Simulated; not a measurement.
# O2HgCs2, a composed functional: a self-consistent calculation at fixed positions

Program: an electronic-structure code (development build), plane waves with its own PAW datasets. The cell is strained, with displaced atoms. It was generated, and needn't be a real material.

## Input

Lengths are in Å, energies in eV and positions fractional. Keys for the starting density, mixing and convergence are left out.

```yaml
crystal:
  lattice:
    - [-0.032791, 4.338926, 0.002186]
    - [4.56198, -0.032791, 0.000762]
    - [2.263324, 2.149421, -7.424552]
  atoms:
    - { symbol: O, position: [0.137302, 0.130804, 0.723072] }
    - { symbol: O, position: [0.852938, 0.851644, 0.276354] }
    - { symbol: Hg, position: [0.991589, 0.002705, 0.999239] }
    - { symbol: Cs, position: [0.341203, 0.372891, 0.300914] }
    - { symbol: Cs, position: [0.651212, 0.656872, 0.688108] }
kpoints:
  mp_grid: { grid: [3, 3, 1], shift: [0, 0, 0] }
magnetization:
  spin_polarized: false
scf:
  occupations: { method: fermi_dirac, width: 0.0167 }
hamiltonian:
  pseudopotentials: { kind: paw }
  xc:
    exchange: pbe
    correlation: pbe
    exx: { coeff: 0.406, omega: 0.174 }
basis:
  ecutwfc: 420
```

## Result

The hybrid ran on the mesh above. Its free energy and density were then corrected to a 4×4×3 mesh, by adding the change that a PBE run showed between the two meshes.

- Free energy: -26310.0114 eV per cell, -5262.0023 eV per atom (its zero depends on the PAW datasets)
- Valence electrons: 50
- k-points at the start of the run: 5
- Spin: not polarised

Electrons near each atom are the smooth valence density's integral over a sphere (radii in Å: O 0.95, Hg 1.40, Cs 1.40). The spheres may overlap, only waves up to 11 Å⁻¹ are summed, and the values aren't ionic charges.

| Atom | Electrons |
|---|---|
| O 1 | 5.57 |
| O 2 | 5.57 |
| Hg 3 | 18.72 |
| Cs 4 | 6.70 |
| Cs 5 | 6.70 |

Long-wave Fourier components of the smooth valence density, as the integral over the cell of the density times exp(-iG·r), in electrons:

| h k l | d, Å | Re | Im |
|---|---|---|---|
| 0 0 1 | 7.426 | 11.1 | -0.09 |
| 0 1 0 | 4.361 | 16.3 | 0.72 |
| 0 1 1 | 4.360 | 17.6 | 0.52 |
| 1 0 0 | 4.166 | 16.6 | 0.89 |
| 1 0 1 | 4.163 | 16.8 | 0.78 |
| 0 0 2 | 3.713 | -2.16 | -0.35 |
| 0 1 -1 | 3.355 | 12.0 | -1.62 |
| 0 1 2 | 3.354 | 12.4 | -0.76 |
| 1 0 -1 | 3.264 | 11.7 | 0.32 |
| 1 0 2 | 3.261 | 11.8 | 1.18 |
| 1 -1 0 | 3.167 | 29.0 | 1.46 |
| 1 1 1 | 3.121 | 28.7 | 1.12 |
| 1 -1 -1 | 2.914 | 8.15 | 0.64 |
| 1 -1 1 | 2.913 | 9.30 | 0.70 |

This state isn't known to be the ground state.
